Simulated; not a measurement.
# YVO3, LDA +U with spin-orbit coupling: a self-consistent calculation at fixed positions

Program: an electronic-structure code (development build), plane waves with its own PAW datasets. The cell is a known structure type with other elements put in, at an estimated volume. It was generated, and needn't be a real material.

## Input

Lengths are in Å, energies in eV and positions fractional. Keys for the starting density, mixing and convergence are left out.

```yaml
crystal:
  lattice:
    - [3.744286, 0.0, 0.0]
    - [0.0, 3.744286, 0.0]
    - [0.0, 0.0, 3.744286]
  atoms:
    - { symbol: "Y", position: [0.5, 0.5, 0.5] }
    - { symbol: V, position: [0.0, 0.0, 0.0] }
    - { symbol: O, position: [0.5, 0.0, 0.0] }
    - { symbol: O, position: [0.0, 0.5, 0.0] }
    - { symbol: O, position: [0.0, 0.0, 0.5] }
kpoints:
  mp_grid: { grid: [5, 5, 5], shift: [0.5, 0.5, 0.5] }
magnetization:
  noncollinear: true
  spin_orbit: true
scf:
  occupations: { method: fermi_dirac }
hamiltonian:
  pseudopotentials: { kind: paw_fr }
  xc: lda
  hubbard:
    projectors: all-electron-ortho-atomic
    sites: [{ species: V, l: d, u_eff: 1.23 }]
basis:
  ecutwfc: 420
```

## Result

- Free energy: -8277.7965 eV per cell, -1655.5593 eV per atom (its zero depends on the PAW datasets)
- Energy extrapolated to zero smearing: -8277.7255 eV per cell
- Valence electrons: 42
- k-points at the start of the run: 10
- Spin: spinor wavefunctions, with every site's spin moment under 0.01 μB

Electrons near each atom are the smooth valence density's integral over a sphere (radii in Å: Y 1.40, V 1.40, O 0.95). The spheres may overlap, only waves up to 11 Å⁻¹ are summed, and the values aren't ionic charges.

| Atom | Electrons |
|---|---|
| Y 1 | 8.76 |
| V 2 | 14.27 |
| O 3 | 5.77 |
| O 4 | 5.77 |
| O 5 | 5.77 |

Eigenvalues of the Hubbard occupation matrices (spin and orbital together):

- V 2 3d: 0.28 0.28 0.28 0.28 0.39 0.39 0.42 0.42 0.42 0.42

Long-wave Fourier components of the smooth valence density, as the integral over the cell of the density times exp(-iG·r), in electrons:

| h k l | d, Å | Re | Im |
|---|---|---|---|
| 0 0 1 | 3.744 | 8.05 | 0.00 |
| 0 1 0 | 3.744 | 8.05 | 0.00 |
| 1 0 0 | 3.744 | 8.05 | 0.00 |
| 0 1 1 | 2.648 | 7.92 | 0.00 |
| 0 1 -1 | 2.648 | 7.92 | 0.00 |
| 1 0 1 | 2.648 | 7.92 | 0.00 |
| 1 0 -1 | 2.648 | 7.92 | 0.00 |
| 1 1 0 | 2.648 | 7.92 | 0.00 |
| 1 -1 0 | 2.648 | 7.92 | 0.00 |
| 1 1 1 | 2.162 | -7.09 | 0.00 |
| 1 1 -1 | 2.162 | -7.09 | 0.00 |
| 1 -1 1 | 2.162 | -7.09 | 0.00 |
| 1 -1 -1 | 2.162 | -7.09 | 0.00 |
| 0 0 2 | 1.872 | 15.9 | 0.00 |

A later search on this cell and these settings reached a lower state, so the state above isn't the ground state.
